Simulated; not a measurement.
# K6Te6, a composed functional: a self-consistent calculation at fixed positions

Program: an electronic-structure code (development build), plane waves with its own PAW datasets. The cell is a slab in vacuum. It was generated, and needn't be a real material.

## Input

Lengths are in Å, energies in eV and positions fractional. Keys for the starting density, mixing and convergence are left out.

```yaml
crystal:
  lattice:
    - [6.47374, 0.0, 0.0]
    - [-0.003558, -9.650958, 0.0]
    - [0.0, 0.0, 22.71257547]
  atoms:
    - { symbol: K, position: [0.995906, 0.613463, 0.61985038] }
    - { symbol: K, position: [0.018693, 0.094561, 0.51077701] }
    - { symbol: K, position: [0.978521, 0.570808, 0.37689338] }
    - { symbol: Te, position: [0.209882, 0.908444, 0.37424202] }
    - { symbol: Te, position: [0.775479, 0.929893, 0.38178008] }
    - { symbol: Te, position: [0.27175, 0.411729, 0.49554943] }
    - { symbol: Te, position: [0.703922, 0.413865, 0.49926377] }
    - { symbol: Te, position: [0.27402, 0.922247, 0.62044591] }
    - { symbol: Te, position: [0.717345, 0.935871, 0.62375544] }
    - { symbol: K, position: [0.495755, 0.747725, 0.49796333] }
    - { symbol: K, position: [0.483984, 0.255292, 0.62575799] }
    - { symbol: K, position: [0.495108, 0.245156, 0.37767121] }
kpoints:
  mp_grid: { grid: [3, 2, 1], shift: [0.5, 0.5, 0.0] }
magnetization:
  spin_polarized: false
scf:
  occupations: { method: fermi_dirac }
  lower_state_search: "off"
hamiltonian:
  pseudopotentials: { kind: paw }
  xc: { exchange: { rpbe: 0.37, slater: 0.63 }, correlation: pbe }
efield:
  axis: 3
  dipole_correction: true
  amplitude: -0.015
basis:
  ecutwfc: 420
```

## Result

- Free energy: -50105.1740 eV per cell, -4175.4312 eV per atom (its zero depends on the PAW datasets)
- Energy extrapolated to zero smearing: -50105.0769 eV per cell
- Valence electrons: 150
- k-points at the start of the run: 3
- Spin: not polarised

Electrons near each atom are the smooth valence density's integral over a sphere (radii in Å: K 1.40, Te 1.40). The spheres may overlap, only waves up to 11 Å⁻¹ are summed, and the values aren't ionic charges.

| Atom | Electrons |
|---|---|
| K 1 | 7.80 |
| K 2 | 7.82 |
| K 3 | 7.80 |
| Te 4 | 14.03 |
| Te 5 | 14.04 |
| Te 6 | 14.10 |
| Te 7 | 14.10 |
| Te 8 | 14.06 |
| Te 9 | 14.04 |
| K 10 | 7.82 |
| K 11 | 7.81 |
| K 12 | 7.81 |

Long-wave Fourier components of the smooth valence density, as its integral over the cell times exp(-iG·r), in electrons:

| h k l | d, Å | Re | Im |
|---|---|---|---|
| 0 0 1 | 22.713 | -121 | 0.00 |
| 0 0 2 | 11.356 | 51.2 | 0.05 |
| 0 1 0 | 9.651 | 21.6 | 8.41 |
| 0 1 1 | 8.882 | -9.51 | -0.51 |
| 0 1 -1 | 8.882 | -10.0 | -4.76 |
| 0 0 3 | 7.571 | 15.0 | -0.18 |
| 0 1 2 | 7.354 | -17.7 | -14.1 |
| 0 1 -2 | 7.354 | -17.4 | -7.50 |
| 1 0 0 | 6.474 | -5.25 | -1.19 |
| 1 0 1 | 6.226 | 5.52 | -5.92 |
| 1 0 -1 | 6.226 | 5.02 | 7.92 |
| 0 1 3 | 5.957 | 42.2 | 26.4 |
| 0 1 -3 | 5.957 | 42.8 | 19.9 |
| 0 0 4 | 5.678 | -41.5 | 0.32 |

This state isn't known to be the ground state.
